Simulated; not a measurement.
# In2Sb4S8Br2, BLYP: a self-consistent calculation at fixed positions

Program: an electronic-structure code (development build), plane waves with its own PAW datasets. The cell is a known structure type with other elements put in, at an estimated volume. It was generated, and needn't be a real material.

## Input

Lengths are in Å, energies in eV and positions fractional. Keys for the starting density, mixing and convergence are left out.

```yaml
crystal:
  lattice:
    - [0.0, 3.857781, 0.0]
    - [10.011722, -1.92889, 0.0]
    - [-4.583877, 1.92889, -10.148393]
  atoms:
    - { symbol: In, position: [0.33726, 0.11451, 0.43999] }
    - { symbol: In, position: [0.66274, 0.88549, 0.56001] }
    - { symbol: Sb, position: [0.04708, 0.31675, 0.22259] }
    - { symbol: Sb, position: [0.95292, 0.68325, 0.77741] }
    - { symbol: Sb, position: [0.29768, 0.68734, 0.09198] }
    - { symbol: Sb, position: [0.70232, 0.31266, 0.90802] }
    - { symbol: S, position: [0.21209, 0.07956, 0.65538] }
    - { symbol: S, position: [0.78791, 0.92044, 0.34462] }
    - { symbol: S, position: [0.67978, 0.50055, 0.14099] }
    - { symbol: S, position: [0.32022, 0.49945, 0.85901] }
    - { symbol: S, position: [0.46155, 0.1378, 0.2147] }
    - { symbol: S, position: [0.53845, 0.8622, 0.7853] }
    - { symbol: S, position: [0.0972, 0.17155, 0.97715] }
    - { symbol: S, position: [0.9028, 0.82845, 0.02285] }
    - { symbol: Br, position: [0.89565, 0.3259, 0.5346] }
    - { symbol: Br, position: [0.10435, 0.6741, 0.4654] }
kpoints:
  mp_grid: { grid: [5, 2, 2], shift: [0.5, 0.0, 0.5] }
magnetization:
  spin_polarized: false
scf:
  occupations: { method: fermi_dirac }
  lower_state_search: "off"
hamiltonian:
  pseudopotentials: { kind: paw }
  xc: blyp
basis:
  ecutwfc: 420
```

## Result

- Free energy: -50080.6747 eV per cell, -3130.0422 eV per atom (its zero depends on the PAW datasets)
- Energy extrapolated to zero smearing: -50080.6747 eV per cell
- Valence electrons: 148
- k-points at the start of the run: 10
- Spin: not polarised

Electrons near each atom are the smooth valence density's integral over a sphere (radii in Å: In 1.40, Sb 1.40, S 1.32, Br 1.40). The spheres may overlap, only waves up to 11 Å⁻¹ are summed, and the values aren't ionic charges.

| Atom | Electrons |
|---|---|
| In 1 | 11.43 |
| In 2 | 11.43 |
| Sb 3 | 12.94 |
| Sb 4 | 12.94 |
| Sb 5 | 12.92 |
| Sb 6 | 12.92 |
| S 7 | 5.32 |
| S 8 | 5.32 |
| S 9 | 5.31 |
| S 10 | 5.31 |
| S 11 | 5.29 |
| S 12 | 5.29 |
| S 13 | 5.29 |
| S 14 | 5.29 |
| Br 15 | 6.12 |
| Br 16 | 6.12 |

Long-wave Fourier components of the smooth valence density, as its integral over the cell times exp(-iG·r), in electrons:

| h k l | d, Å | Re | Im |
|---|---|---|---|
| 0 0 1 | 10.148 | 7.38 | 0.00 |
| 0 1 0 | 9.124 | 1.33 | 0.00 |
| 0 1 -1 | 8.828 | -10.9 | 0.00 |
| 0 1 1 | 5.715 | -39.8 | 0.00 |
| 0 1 -2 | 5.499 | -3.43 | 0.00 |
| 0 0 2 | 5.074 | 6.86 | 0.00 |
| 0 2 -1 | 5.002 | -13.3 | 0.00 |
| 0 2 0 | 4.562 | -27.1 | 0.00 |
| 0 2 -2 | 4.414 | -1.01 | 0.00 |
| 0 1 2 | 3.817 | 21.8 | 0.00 |
| 1 0 0 | 3.769 | 8.34 | 0.00 |
| 1 -1 1 | 3.769 | 8.34 | 0.00 |
| 0 1 -3 | 3.708 | -20.8 | 0.00 |
| 1 -1 0 | 3.655 | -11.5 | 0.00 |

This state isn't known to be the ground state.
